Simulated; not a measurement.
# Nd2Se2, r2SCAN +U: a self-consistent calculation at fixed positions

Program: an electronic-structure code (development build), plane waves with its own PAW datasets. The cell is a known structure type with other elements put in, at an estimated volume. It was generated, and needn't be a real material.

## Input

Lengths are in Å, energies in eV and positions fractional. Keys for the starting density, mixing and convergence are left out.

```yaml
crystal:
  lattice:
    - [6.25244944, 3.12622472, 3.12622472]
    - [3.12622472, 6.25244944, 3.12622472]
    - [3.12622472, 3.12622472, 6.25244944]
  atoms:
    - { symbol: Nd, position: [0.0, 0.0, 0.0], spin: 4.0 }
    - { symbol: Nd, position: [0.5, 0.5, 0.5], spin: 4.0 }
    - { symbol: Se, position: [0.25, 0.25, 0.25] }
    - { symbol: Se, position: [0.75, 0.75, 0.75] }
kpoints:
  mp_grid: { grid: [5, 5, 5], shift: [0.5, 0.5, 0.5] }
magnetization:
  spin_polarized: true
scf:
  occupations: { method: gaussian, width: 0.0329 }
hamiltonian:
  pseudopotentials: { kind: paw }
  xc: r2scan
  hubbard:
    projectors: all-electron-ortho-atomic
    sites: [{ species: Nd, l: f, u_eff: 2.06 }]
basis:
  ecutwfc: 500
```

## Result

- Free energy: -25655.5636 eV per cell, -6413.8909 eV per atom (its zero depends on the PAW datasets)
- Energy extrapolated to zero smearing: -25655.5626 eV per cell
- Valence electrons: 60
- k-points at the start of the run: 63 (the crystal's symmetry wasn't imposed)
- Spin: collinear
- Total spin moment of the cell: about 7.8 μB

Electrons near each atom are the smooth valence density's integral over a sphere (radii in Å: Nd 1.40, Se 1.40). The spheres may overlap, only waves up to 11 Å⁻¹ are summed, and the values aren't ionic charges. The spin moments are the program's own, from other spheres that don't overlap.

| Atom | Electrons | Spin moment, μB |
|---|---|---|
| Nd 1 | 11.61 | 3.75 |
| Nd 2 | 11.61 | 3.75 |
| Se 3 | 15.13 | -0.05 |
| Se 4 | 15.13 | -0.05 |

Long-wave Fourier components of the smooth valence density, as its integral over the cell times exp(-iG·r), in electrons:

| h k l | d, Å | Re | Im |
|---|---|---|---|
| 0 1 1 | 3.610 | -8.15 | 0.00 |
| 1 0 1 | 3.610 | -8.15 | 0.00 |
| 1 1 0 | 3.610 | -8.15 | 0.00 |
| 2 2 2 | 3.610 | -8.17 | 0.00 |
| 1 1 2 | 3.126 | 36.6 | 0.00 |
| 1 2 1 | 3.126 | 36.6 | 0.00 |
| 2 1 1 | 3.126 | 36.6 | 0.00 |
| 1 -1 0 | 2.211 | 25.5 | 0.00 |
| 3 3 2 | 2.211 | 25.5 | 0.00 |
| 1 0 -1 | 2.211 | 25.5 | 0.00 |
| 0 1 -1 | 2.211 | 25.5 | 0.00 |
| 2 3 3 | 2.211 | 25.5 | 0.00 |
| 3 2 3 | 2.211 | 25.5 | 0.00 |
| 1 3 2 | 1.885 | -8.69 | 0.00 |

A later search on this cell and these settings reached a state 1.4 meV per atom lower, so the state above isn't the ground state. An open f shell has many self-consistent states, and a run often ends in a higher one.
